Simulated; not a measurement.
# Cu4Ce4Sn4, r2SCAN: a self-consistent calculation at fixed positions

Program: an electronic-structure code (development build), plane waves with its own PAW datasets. The cell is a slab in vacuum. It was generated, and needn't be a real material.

## Input

Lengths are in Å, energies in eV and positions fractional. Keys for the starting density, mixing and convergence are left out.

```yaml
crystal:
  lattice:
    - [7.762251, 0.0, 0.0]
    - [-0.035433, 4.51368, 0.0]
    - [0.0, 0.0, 23.6561528]
  atoms:
    - { symbol: Cu, position: [0.250785, 0.419341, 0.36058618] }
    - { symbol: Cu, position: [0.26093, 0.906783, 0.52690058] }
    - { symbol: Cu, position: [0.751505, 0.916342, 0.41370396] }
    - { symbol: Cu, position: [0.768829, 0.432416, 0.58356254] }
    - { symbol: Ce, position: [0.014989, 0.417634, 0.47589307] }
    - { symbol: Ce, position: [0.024526, 0.938763, 0.63835134] }
    - { symbol: Ce, position: [0.498004, 0.423765, 0.46635172] }
    - { symbol: Ce, position: [0.514979, 0.93568, 0.64068545] }
    - { symbol: Sn, position: [0.755294, 0.410094, 0.35931455] }
    - { symbol: Sn, position: [0.756499, 0.90987, 0.52459166] }
    - { symbol: Sn, position: [0.25949, 0.927592, 0.41385365] }
    - { symbol: Sn, position: [0.263643, 0.4289, 0.58378147] }
kpoints:
  mp_grid: { grid: [3, 4, 1], shift: [0.5, 0.0, 0.0] }
magnetization:
  spin_polarized: false
scf:
  occupations: { method: fermi_dirac }
  lower_state_search: standard
hamiltonian:
  pseudopotentials: { kind: paw }
  xc: r2scan
efield:
  axis: 3
  dipole_correction: true
  amplitude: 0.13
basis:
  ecutwfc: 500
```

## Result

- Free energy: -77036.7926 eV per cell, -6419.7327 eV per atom (its zero depends on the PAW datasets)
- Energy extrapolated to zero smearing: -77036.2310 eV per cell
- Valence electrons: 180
- k-points at the start of the run: 7
- Spin: not polarised

Electrons near each atom are the smooth valence density's integral over a sphere (radii in Å: Cu 1.40, Ce 1.40, Sn 1.40). The spheres may overlap, only waves up to 11 Å⁻¹ are summed, and the values aren't ionic charges.

| Atom | Electrons |
|---|---|
| Cu 1 | 18.27 |
| Cu 2 | 18.57 |
| Cu 3 | 18.48 |
| Cu 4 | 18.42 |
| Ce 5 | 9.27 |
| Ce 6 | 9.26 |
| Ce 7 | 9.30 |
| Ce 8 | 9.23 |
| Sn 9 | 12.21 |
| Sn 10 | 12.46 |
| Sn 11 | 12.43 |
| Sn 12 | 12.48 |

Long-wave Fourier components of the smooth valence density, as its integral over the cell times exp(-iG·r), in electrons:

| h k l | d, Å | Re | Im |
|---|---|---|---|
| 0 0 1 | 23.656 | -148 | -6.63 |
| 0 0 2 | 11.828 | 72.3 | 7.65 |
| 0 0 3 | 7.885 | 1.98 | -0.56 |
| 1 0 0 | 7.762 | -0.04 | -1.62 |
| 1 0 1 | 7.375 | -2.61 | 1.87 |
| 1 0 -1 | 7.375 | 2.53 | 0.06 |
| 1 0 2 | 6.489 | 3.06 | -1.84 |
| 1 0 -2 | 6.489 | -2.73 | 2.01 |
| 0 0 4 | 5.914 | -39.3 | -11.6 |
| 1 0 3 | 5.532 | -0.11 | 3.41 |
| 1 0 -3 | 5.532 | -0.23 | -2.11 |
| 0 0 5 | 4.731 | 35.3 | 21.7 |
| 1 0 4 | 4.704 | -5.08 | -7.79 |
| 1 0 -4 | 4.704 | 5.22 | -2.10 |

This state isn't known to be the ground state.
